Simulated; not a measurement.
# S2O8Mn2F, PBE: a self-consistent calculation at fixed positions

Program: an electronic-structure code (development build), plane waves with its own PAW datasets. The cell is a crystal's, with a point defect. It was generated, and needn't be a real material.

## Input

Lengths are in Å, energies in eV and positions fractional. Keys for the starting density, mixing and convergence are left out.

```yaml
crystal:
  lattice:
    - [2.779787, 4.22871, -0.00239]
    - [2.721194, -4.190355, 0.019278]
    - [-0.021957, 0.018442, -7.118329]
  atoms:
    - { symbol: S, position: [0.360173, 0.696715, 0.754859] }
    - { symbol: S, position: [0.648873, 0.37044, 0.242719] }
    - { symbol: O, position: [0.263412, 0.751319, 0.920251] }
    - { symbol: O, position: [0.763202, 0.26947, 0.433465] }
    - { symbol: O, position: [0.768863, 0.292157, 0.039015] }
    - { symbol: O, position: [0.246391, 0.740603, 0.550115] }
    - { symbol: Mn, position: [0.000253, 0.029594, 0.990147] }
    - { symbol: Mn, position: [0.998704, 0.984782, 0.494904] }
    - { symbol: O, position: [0.75207, 0.783804, 0.764119] }
    - { symbol: O, position: [0.270864, 0.20799, 0.248433] }
    - { symbol: O, position: [0.774493, 0.726369, 0.246926] }
    - { symbol: O, position: [0.219766, 0.285209, 0.777899] }
    - { symbol: F, position: [0.30523, 0.756978, 0.253228] }
kpoints:
  mp_grid: { grid: [4, 4, 3], shift: [0.5, 0.0, 0.5] }
magnetization:
  spin_polarized: false
scf:
  occupations: { method: fermi_dirac }
  lower_state_search: "off"
hamiltonian:
  pseudopotentials: { kind: paw }
  xc: pbe
basis:
  ecutwfc: 420
```

## Result

- Free energy: -14932.6745 eV per cell, -1148.6673 eV per atom (its zero depends on the PAW datasets)
- Energy extrapolated to zero smearing: -14932.3660 eV per cell
- Valence electrons: 97
- k-points at the start of the run: 24
- Spin: not polarised

Electrons near each atom are the smooth valence density's integral over a sphere (radii in Å: S 1.32, O 0.95, Mn 1.40, F 0.96). The spheres may overlap, only waves up to 11 Å⁻¹ are summed, and the values aren't ionic charges.

| Atom | Electrons |
|---|---|
| S 1 | 8.00 |
| S 2 | 7.05 |
| O 3 | 6.06 |
| O 4 | 5.65 |
| O 5 | 5.62 |
| O 6 | 5.65 |
| Mn 7 | 14.15 |
| Mn 8 | 13.90 |
| O 9 | 5.53 |
| O 10 | 5.56 |
| O 11 | 5.67 |
| O 12 | 5.53 |
| F 13 | 6.57 |

Long-wave Fourier components of the smooth valence density, as its integral over the cell times exp(-iG·r), in electrons:

| h k l | d, Å | Re | Im |
|---|---|---|---|
| 0 0 1 | 7.118 | 1.77 | -5.68 |
| 1 0 0 | 4.634 | 19.8 | -5.81 |
| 0 1 0 | 4.576 | 19.1 | 6.41 |
| 1 -1 0 | 4.209 | 14.1 | 1.84 |
| 1 0 -1 | 3.888 | -6.47 | -2.38 |
| 1 0 1 | 3.880 | 6.00 | 2.99 |
| 0 1 -1 | 3.863 | 5.20 | -5.37 |
| 0 1 1 | 3.835 | -6.76 | -3.18 |
| 1 -1 1 | 3.631 | -9.01 | 7.50 |
| 1 -1 -1 | 3.615 | 11.7 | -1.47 |
| 0 0 2 | 3.559 | 5.57 | 7.08 |
| 1 0 -2 | 2.826 | 22.5 | 3.98 |
| 0 1 -2 | 2.820 | 18.7 | -9.79 |
| 1 0 2 | 2.820 | 24.7 | 7.38 |

This state isn't known to be the ground state.
